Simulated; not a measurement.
# Co3B6Nb7, r2SCAN: a self-consistent calculation at fixed positions

Program: an electronic-structure code (development build), plane waves with its own PAW datasets. The cell is a known structure type with other elements put in, at an estimated volume. It was generated, and needn't be a real material.

## Input

Lengths are in Å, energies in eV and positions fractional. Keys for the starting density, mixing and convergence are left out.

```yaml
crystal:
  lattice:
    - [3.193183, 0.0, 0.0]
    - [1.596592, -16.893071, 0.0]
    - [0.0, 0.0, -3.303932]
  atoms:
    - { symbol: Co, position: [0.0657, 0.8686, 0.0] }
    - { symbol: Co, position: [0.9343, 0.1314, 0.0] }
    - { symbol: B, position: [0.1814, 0.6372, 0.5] }
    - { symbol: B, position: [0.8186, 0.3628, 0.5] }
    - { symbol: Nb, position: [0.56736, 0.86528, 0.5] }
    - { symbol: Nb, position: [0.43264, 0.13472, 0.5] }
    - { symbol: B, position: [0.7634, 0.4732, 0.5] }
    - { symbol: B, position: [0.2366, 0.5268, 0.5] }
    - { symbol: B, position: [0.652, 0.696, 0.5] }
    - { symbol: B, position: [0.348, 0.304, 0.5] }
    - { symbol: Nb, position: [0.0, 0.0, 0.0] }
    - { symbol: Nb, position: [0.70942, 0.58116, 0.0] }
    - { symbol: Nb, position: [0.29058, 0.41884, 0.0] }
    - { symbol: Nb, position: [0.1305, 0.739, 0.0] }
    - { symbol: Nb, position: [0.8695, 0.261, 0.0] }
    - { symbol: Co, position: [0.5, 0.0, 0.5] }
kpoints:
  mp_grid: { grid: [6, 1, 5], shift: [0.5, 0.0, 0.0] }
magnetization:
  spin_polarized: false
scf:
  occupations: { method: fermi_dirac, width: 0.0154 }
  lower_state_search: "off"
hamiltonian:
  pseudopotentials: { kind: paw }
  xc: r2scan
basis:
  ecutwfc: 500
```

## Result

- Free energy: -48280.0126 eV per cell, -3017.5008 eV per atom (its zero depends on the PAW datasets)
- Energy extrapolated to zero smearing: -48280.0084 eV per cell
- Valence electrons: 160
- k-points at the start of the run: 9
- Spin: not polarised

Electrons near each atom are the smooth valence density's integral over a sphere (radii in Å: Co 1.39, B 1.15, Nb 1.40). The spheres may overlap, only waves up to 11 Å⁻¹ are summed, and the values aren't ionic charges.

| Atom | Electrons |
|---|---|
| Co 1 | 18.33 |
| Co 2 | 18.33 |
| B 3 | 3.21 |
| B 4 | 3.21 |
| Nb 5 | 11.92 |
| Nb 6 | 11.92 |
| B 7 | 3.23 |
| B 8 | 3.23 |
| B 9 | 3.05 |
| B 10 | 3.05 |
| Nb 11 | 12.22 |
| Nb 12 | 11.57 |
| Nb 13 | 11.57 |
| Nb 14 | 11.74 |
| Nb 15 | 11.74 |
| Co 16 | 18.14 |

Long-wave Fourier components of the smooth valence density, as its integral over the cell times exp(-iG·r), in electrons:

| h k l | d, Å | Re | Im |
|---|---|---|---|
| 0 1 0 | 16.893 | 33.7 | 0.00 |
| 0 2 0 | 8.447 | 11.6 | 0.00 |
| 0 3 0 | 5.631 | -8.31 | 0.00 |
| 0 4 0 | 4.223 | -13.2 | 0.00 |
| 0 5 0 | 3.379 | 2.50 | 0.00 |
| 0 0 1 | 3.304 | 26.4 | 0.00 |
| 0 1 1 | 3.243 | -5.48 | 0.00 |
| 0 1 -1 | 3.243 | -5.48 | 0.00 |
| 1 0 0 | 3.179 | 10.9 | 0.00 |
| 1 1 0 | 3.179 | 10.9 | 0.00 |
| 0 2 1 | 3.077 | -12.8 | 0.00 |
| 0 2 -1 | 3.077 | -12.8 | 0.00 |
| 1 2 0 | 3.072 | -3.53 | 0.00 |
| 1 -1 0 | 3.072 | -3.53 | 0.00 |

This state isn't known to be the ground state.
